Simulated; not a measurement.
# Nb2P2, PBEsol: a self-consistent calculation at fixed positions

Program: an electronic-structure code (development build), plane waves with its own PAW datasets. The cell is strained, with displaced atoms. It was generated, and needn't be a real material.

## Input

Lengths are in Å, energies in eV and positions fractional. Keys for the starting density, mixing and convergence are left out.

```yaml
crystal:
  lattice:
    - [-0.017005, 3.296605, 0.008119]
    - [3.364097, -0.017005, 0.018125]
    - [1.642529, 1.625907, -5.695843]
  atoms:
    - { symbol: Nb, position: [0.014034, 0.908038, 0.98486], spin: 1, spin_axis: [1.0, 0.0, 0.0] }
    - { symbol: Nb, position: [0.819604, 0.336601, 0.498855], spin: 1, spin_axis: [1.0, 0.0, 0.0] }
    - { symbol: P, position: [0.44247, 0.427525, 0.995297] }
    - { symbol: P, position: [0.294495, 0.804419, 0.520004] }
kpoints:
  mp_grid: { grid: [6, 6, 3], shift: [0.0, 0.5, 0.0] }
magnetization:
  noncollinear: true
  spin_orbit: false
  spin_spiral: { q: [0.0, 0.0, 0.0] }
scf:
  occupations: { method: fermi_dirac }
hamiltonian:
  pseudopotentials: { kind: paw }
  xc: pbesol
basis:
  ecutwfc: 420
```

## Result

- Free energy: -10471.3576 eV per cell, -2617.8394 eV per atom (its zero depends on the PAW datasets)
- Energy extrapolated to zero smearing: -10471.3119 eV per cell
- Valence electrons: 36
- k-points at the start of the run: 54
- Spin: spinor wavefunctions, with every site's spin moment under 0.01 μB

Electrons near each atom are the smooth valence density's integral over a sphere (radii in Å: Nb 1.40, P 1.39). The spheres may overlap, only waves up to 11 Å⁻¹ are summed, and the values aren't ionic charges.

| Atom | Electrons |
|---|---|
| Nb 1 | 11.85 |
| Nb 2 | 11.75 |
| P 3 | 5.31 |
| P 4 | 5.21 |

Long-wave Fourier components of the smooth valence density, as its integral over the cell times exp(-iG·r), in electrons:

| h k l | d, Å | Re | Im |
|---|---|---|---|
| 0 0 1 | 5.709 | -0.01 | 1.51 |
| 0 1 0 | 3.236 | 1.17 | -1.19 |
| 0 1 1 | 3.217 | 6.76 | 8.09 |
| 1 0 0 | 3.171 | 7.85 | 3.19 |
| 1 0 1 | 3.163 | 3.13 | -5.48 |
| 0 0 2 | 2.854 | 16.0 | 1.01 |
| 0 1 -1 | 2.534 | 6.42 | 5.61 |
| 0 1 2 | 2.507 | 0.76 | -0.49 |
| 1 0 -1 | 2.498 | 2.11 | -5.20 |
| 1 0 2 | 2.486 | 6.02 | 3.95 |
| 1 -1 0 | 2.367 | -1.05 | -3.68 |
| 1 1 1 | 2.342 | 1.26 | 7.81 |
| 1 -1 1 | 2.189 | 9.08 | -1.88 |
| 1 -1 -1 | 2.183 | 8.59 | -2.49 |

This state isn't known to be the ground state.
